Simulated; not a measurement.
# Pd2Nd, PBE +U: a self-consistent calculation at fixed positions

Program: an electronic-structure code (development build), plane waves with its own PAW datasets. The cell is a known structure type with other elements put in, at an estimated volume. It was generated, and needn't be a real material.

## Input

Lengths are in Å, energies in eV and positions fractional. Keys for the starting density, mixing and convergence are left out.

```yaml
crystal:
  lattice:
    - [0.0, 4.08465148, 0.0]
    - [4.08465148, 0.0, 0.0]
    - [2.04232574, 2.04232574, -4.96346132]
  atoms:
    - { symbol: Pd, position: [0.75, 0.25, 0.5], spin: 0.0 }
    - { symbol: Pd, position: [0.25, 0.75, 0.5], spin: 0.0 }
    - { symbol: Nd, position: [0.0, 0.0, 0.0], spin: 3.15 }
kpoints:
  mp_grid: { grid: [5, 5, 4], shift: [0.5, 0.5, 0.5] }
magnetization:
  spin_polarized: true
scf:
  occupations: { method: fermi_dirac }
  lower_state_search: "off"
hamiltonian:
  pseudopotentials: { kind: paw }
  xc: pbe
  hubbard:
    projectors: all-electron-ortho-atomic
    sites:
      - { species: Nd, l: f, u_eff: 5.89 }
      - { species: Pd, l: d, u_eff: 2.88 }
basis:
  ecutwfc: 420
```

## Result

- Free energy: -21275.5681 eV per cell, -7091.8560 eV per atom (its zero depends on the PAW datasets)
- Valence electrons: 50
- Spin: collinear
- Total spin moment of the cell: about 3.4 μB

Electrons near each atom are the smooth valence density's integral over a sphere (radii in Å: Pd 1.40, Nd 1.40). The spheres may overlap, only waves up to 11 Å⁻¹ are summed, and the values aren't ionic charges. The spin moments are the program's own, from other spheres that don't overlap.

| Atom | Electrons | Spin moment, μB |
|---|---|---|
| Pd 1 | 17.18 | -0.02 |
| Pd 2 | 17.18 | -0.02 |
| Nd 3 | 11.27 | 3.14 |

Long-wave Fourier components of the smooth valence density, as its integral over the cell times exp(-iG·r), in electrons:

| h k l | d, Å | Re | Im |
|---|---|---|---|
| 0 0 1 | 4.963 | -20.7 | 0.00 |
| 0 1 0 | 3.777 | 8.17 | 0.00 |
| 0 1 1 | 3.777 | 8.17 | 0.00 |
| 1 0 0 | 3.777 | 8.17 | 0.00 |
| 1 0 1 | 3.777 | 8.17 | 0.00 |
| 1 1 1 | 2.888 | -16.4 | 0.00 |
| 1 -1 0 | 2.888 | -16.4 | 0.00 |
| 0 1 2 | 2.571 | 5.20 | 0.00 |
| 0 1 -1 | 2.571 | 5.21 | 0.00 |
| 1 0 2 | 2.571 | 5.20 | 0.00 |
| 1 0 -1 | 2.571 | 5.21 | 0.00 |
| 1 1 0 | 2.496 | 24.7 | 0.00 |
| 1 1 2 | 2.496 | 24.7 | 0.00 |
| 1 -1 1 | 2.496 | 24.7 | 0.00 |

This state isn't known to be the ground state. An open f shell has many self-consistent states, and a run often ends in a higher one.
